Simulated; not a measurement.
# YbHf7O16, PBE +U: a self-consistent calculation at fixed positions

Program: an electronic-structure code (development build), plane waves with its own PAW datasets. The cell is a crystal's, with a point defect. It was generated, and needn't be a real material.

## Input

Lengths are in Å, energies in eV and positions fractional. Keys for the starting density, mixing and convergence are left out.

```yaml
crystal:
  lattice:
    - [0.0, 5.04331856, 5.04331856]
    - [5.04331856, 0.0, 5.04331856]
    - [5.04331856, 5.04331856, 0.0]
  atoms:
    - { symbol: Yb, position: [0.0, 0.0, 0.0], spin: 1.0 }
    - { symbol: Hf, position: [0.0, 0.0, 0.5] }
    - { symbol: Hf, position: [0.0, 0.5, 0.0] }
    - { symbol: Hf, position: [0.0, 0.5, 0.5] }
    - { symbol: Hf, position: [0.5, 0.0, 0.0] }
    - { symbol: Hf, position: [0.5, 0.0, 0.5] }
    - { symbol: Hf, position: [0.5, 0.5, 0.0] }
    - { symbol: Hf, position: [0.5, 0.5, 0.5] }
    - { symbol: O, position: [0.131210896, 0.131210896, 0.131210896] }
    - { symbol: O, position: [0.131210896, 0.131210896, 0.606367312] }
    - { symbol: O, position: [0.131210896, 0.606367312, 0.131210896] }
    - { symbol: O, position: [0.125, 0.625, 0.625] }
    - { symbol: O, position: [0.606367312, 0.131210896, 0.131210896] }
    - { symbol: O, position: [0.625, 0.125, 0.625] }
    - { symbol: O, position: [0.625, 0.625, 0.125] }
    - { symbol: O, position: [0.625, 0.625, 0.625] }
    - { symbol: O, position: [0.375, 0.375, 0.375] }
    - { symbol: O, position: [0.375, 0.375, 0.875] }
    - { symbol: O, position: [0.375, 0.875, 0.375] }
    - { symbol: O, position: [0.393632688, 0.868789104, 0.868789104] }
    - { symbol: O, position: [0.875, 0.375, 0.375] }
    - { symbol: O, position: [0.868789104, 0.393632688, 0.868789104] }
    - { symbol: O, position: [0.868789104, 0.868789104, 0.393632688] }
    - { symbol: O, position: [0.868789104, 0.868789104, 0.868789104] }
kpoints:
  mp_grid: { grid: [3, 3, 3], shift: [0.0, 0.0, 0.0] }
magnetization:
  spin_polarized: true
scf:
  occupations: { method: fermi_dirac, width: 0.0229 }
hamiltonian:
  pseudopotentials: { kind: paw }
  xc: pbe
  hubbard:
    projectors: all-electron-ortho-atomic
    sites: [{ species: Yb, l: f, u_eff: 5.39 }]
basis:
  ecutwfc: 420
total_charge: -1
```

## Result

- Free energy: -132944.6329 eV per cell, -5539.3597 eV per atom (its zero depends on the PAW datasets)
- Energy extrapolated to zero smearing: -132944.6329 eV per cell
- Valence electrons: 303
- k-points at the start of the run: 4
- Spin: collinear

Electrons near each atom are the smooth valence density's integral over a sphere (radii in Å: Yb 1.40, Hf 1.40, O 0.95). The spheres may overlap, only waves up to 11 Å⁻¹ are summed, and the values aren't ionic charges. The spin moments are the program's own, from other spheres that don't overlap.

| Atom | Electrons | Spin moment, μB |
|---|---|---|
| Yb 1 | 22.21 | 0.93 |
| Hf 2 | 24.32 | 0.00 |
| Hf 3 | 24.32 | 0.00 |
| Hf 4 | 24.32 | 0.00 |
| Hf 5 | 24.32 | 0.00 |
| Hf 6 | 24.32 | 0.00 |
| Hf 7 | 24.32 | 0.00 |
| Hf 8 | 24.26 | 0.00 |
| O 9 | 5.85 | 0.01 |
| O 10 | 5.85 | 0.01 |
| O 11 | 5.85 | 0.01 |
| O 12 | 5.85 | 0.00 |
| O 13 | 5.85 | 0.01 |
| O 14 | 5.85 | 0.00 |
| O 15 | 5.85 | 0.00 |
| O 16 | 5.85 | 0.00 |
| O 17 | 5.85 | 0.00 |
| O 18 | 5.85 | 0.00 |
| O 19 | 5.85 | 0.00 |
| O 20 | 5.85 | 0.01 |
| O 21 | 5.85 | 0.00 |
| O 22 | 5.85 | 0.01 |
| O 23 | 5.85 | 0.01 |
| O 24 | 5.85 | 0.01 |

Eigenvalues of the Hubbard occupation matrices (spin up; spin down):

- Yb 1 4f: 1.00 1.00 1.00 1.00 1.00 1.00 1.00; 0.09 1.00 1.00 1.00 1.00 1.00 1.00

Long-wave Fourier components of the smooth valence density, as its integral over the cell times exp(-iG·r), in electrons:

| h k l | d, Å | Re | Im |
|---|---|---|---|
| 0 0 1 | 5.824 | -3.48 | 0.00 |
| 0 1 0 | 5.824 | -3.48 | 0.00 |
| 1 0 0 | 5.824 | -3.48 | 0.00 |
| 1 1 1 | 5.824 | -3.48 | 0.00 |
| 0 1 1 | 5.043 | -5.02 | 0.00 |
| 1 0 1 | 5.043 | -5.02 | 0.00 |
| 1 1 0 | 5.043 | -5.02 | 0.00 |
| 0 1 -1 | 3.566 | -0.93 | 0.00 |
| 1 0 -1 | 3.566 | -0.93 | 0.00 |
| 1 1 2 | 3.566 | -0.93 | 0.00 |
| 1 2 1 | 3.566 | -0.93 | 0.00 |
| 1 -1 0 | 3.566 | -0.93 | 0.00 |
| 2 1 1 | 3.566 | -0.93 | 0.00 |
| 0 1 2 | 3.041 | -1.36 | 0.00 |

This state isn't known to be the ground state.
